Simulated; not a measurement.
# DyNi3B, a composed functional: a self-consistent calculation at fixed positions

Program: an electronic-structure code (development build), plane waves with its own PAW datasets. The cell is a known structure type with other elements put in, at an estimated volume. It was generated, and needn't be a real material.

## Input

Lengths are in Å, energies in eV and positions fractional. Keys for the starting density, mixing and convergence are left out.

```yaml
crystal:
  lattice:
    - [3.950747, 0.0, 0.0]
    - [0.0, 3.950747, 0.0]
    - [0.0, 0.0, 3.950747]
  atoms:
    - { symbol: Dy, position: [0.0, 0.0, 0.0] }
    - { symbol: Ni, position: [0.0, 0.5, 0.5] }
    - { symbol: Ni, position: [0.5, 0.0, 0.5] }
    - { symbol: Ni, position: [0.5, 0.5, 0.0] }
    - { symbol: B, position: [0.5, 0.5, 0.5] }
kpoints:
  mp_grid: { grid: [3, 3, 3], shift: [0, 0, 0] }
magnetization:
  spin_polarized: false
scf:
  occupations: { method: methfessel_paxton, width: 0.0236 }
hamiltonian:
  pseudopotentials: { kind: paw }
  xc: { preset: r2scan0, exx: 0.268 }
basis:
  ecutwfc: 500
```

## Result

The hybrid ran on the mesh above. Its free energy and density were then corrected to a 5×5×5 mesh, by adding the change that an r2SCAN run showed between the two meshes.

- Free energy: -28291.2083 eV per cell, -5658.2417 eV per atom (its zero depends on the PAW datasets)
- Valence electrons: 77
- Spin: not polarised

Electrons near each atom are the smooth valence density's integral over a sphere (radii in Å: Dy 1.40, Ni 1.38, B 1.15). The spheres may overlap, only waves up to 11 Å⁻¹ are summed, and the values aren't ionic charges.

| Atom | Electrons |
|---|---|
| Dy 1 | 18.01 |
| Ni 2 | 18.05 |
| Ni 3 | 18.05 |
| Ni 4 | 18.04 |
| B 5 | 3.27 |

Long-wave Fourier components of the smooth valence density, as its integral over the cell times exp(-iG·r), in electrons:

| h k l | d, Å | Re | Im |
|---|---|---|---|
| 0 0 1 | 3.951 | -2.24 | 0.00 |
| 0 1 0 | 3.951 | -2.21 | 0.00 |
| 1 0 0 | 3.951 | -2.21 | 0.00 |
| 1 1 0 | 2.794 | 0.04 | 0.00 |
| 1 -1 0 | 2.794 | 0.04 | 0.00 |
| 1 1 1 | 2.281 | 44.3 | 0.00 |
| 1 1 -1 | 2.281 | 44.3 | 0.00 |
| 1 -1 1 | 2.281 | 44.3 | 0.00 |
| 1 -1 -1 | 2.281 | 44.3 | 0.00 |
| 0 0 2 | 1.975 | 40.2 | 0.00 |
| 0 2 0 | 1.975 | 40.2 | 0.00 |
| 2 0 0 | 1.975 | 40.2 | 0.00 |
| 0 1 2 | 1.767 | -2.28 | 0.00 |
| 0 1 -2 | 1.767 | -2.28 | 0.00 |

This state isn't known to be the ground state.
